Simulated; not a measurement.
# Os4S8, PBE with spin-orbit coupling: a self-consistent calculation at fixed positions

Program: an electronic-structure code (development build), plane waves with its own PAW datasets. The cell is strained, with displaced atoms. It was generated, and needn't be a real material.

## Input

Lengths are in Å, energies in eV and positions fractional. Keys for the starting density, mixing and convergence are left out.

```yaml
crystal:
  lattice:
    - [5.411421, -0.069502, 0.152552]
    - [-0.069502, 5.345154, 0.077614]
    - [0.152552, 0.077614, 5.79144]
  atoms:
    - { symbol: Os, position: [0.003435, 0.016277, 0.020837] }
    - { symbol: Os, position: [0.455266, 0.916974, 0.490965] }
    - { symbol: Os, position: [0.469535, 0.490057, 0.011485] }
    - { symbol: Os, position: [0.998172, 0.512638, 0.478646] }
    - { symbol: S, position: [0.420016, 0.353733, 0.4058] }
    - { symbol: S, position: [0.109951, 0.683477, 0.885444] }
    - { symbol: S, position: [0.827896, 0.075062, 0.594408] }
    - { symbol: S, position: [0.607022, 0.865915, 0.127724] }
    - { symbol: S, position: [0.607717, 0.601538, 0.618205] }
    - { symbol: S, position: [0.878107, 0.401697, 0.086386] }
    - { symbol: S, position: [0.133724, 0.951516, 0.318847] }
    - { symbol: S, position: [0.390404, 0.138331, 0.85029] }
kpoints:
  mp_grid: { grid: [4, 4, 3], shift: [0.0, 0.5, 0.0] }
magnetization:
  noncollinear: true
  spin_orbit: true
scf:
  occupations: { method: fermi_dirac, width: 0.1335 }
hamiltonian:
  pseudopotentials: { kind: paw_fr }
  xc: pbe
basis:
  ecutwfc: 420
```

## Result

- Free energy: -52865.4759 eV per cell, -4405.4563 eV per atom (its zero depends on the PAW datasets)
- Energy extrapolated to zero smearing: -52865.3590 eV per cell
- Valence electrons: 112
- k-points at the start of the run: 24
- Spin: spinor wavefunctions, with every site's spin moment under 0.01 μB

Electrons near each atom are the smooth valence density's integral over a sphere (radii in Å: Os 1.40, S 1.32). The spheres may overlap, only waves up to 11 Å⁻¹ are summed, and the values aren't ionic charges.

| Atom | Electrons |
|---|---|
| Os 1 | 16.12 |
| Os 2 | 15.96 |
| Os 3 | 15.46 |
| Os 4 | 14.88 |
| S 5 | 5.79 |
| S 6 | 6.03 |
| S 7 | 5.56 |
| S 8 | 5.88 |
| S 9 | 6.28 |
| S 10 | 5.83 |
| S 11 | 6.66 |
| S 12 | 5.84 |

Long-wave Fourier components of the smooth valence density, as the integral over the cell of the density times exp(-iG·r), in electrons:

| h k l | d, Å | Re | Im |
|---|---|---|---|
| 0 0 1 | 5.783 | 0.39 | -5.37 |
| 1 0 0 | 5.404 | -1.85 | -4.82 |
| 0 1 0 | 5.342 | 0.57 | 5.27 |
| 1 0 1 | 4.061 | 2.00 | -3.35 |
| 0 1 1 | 3.982 | 0.62 | -6.86 |
| 0 1 -1 | 3.869 | 0.51 | -4.62 |
| 1 -1 0 | 3.852 | 1.68 | 0.62 |
| 1 0 -1 | 3.844 | 3.41 | 2.09 |
| 1 1 0 | 3.749 | 3.59 | -5.49 |
| 1 1 1 | 3.233 | 25.0 | 5.77 |
| 1 -1 1 | 3.233 | 29.7 | -1.63 |
| 1 -1 -1 | 3.179 | 28.1 | 0.08 |
| 1 1 -1 | 3.065 | 29.9 | 6.29 |
| 0 0 2 | 2.892 | 35.4 | -0.68 |

This state isn't known to be the ground state.
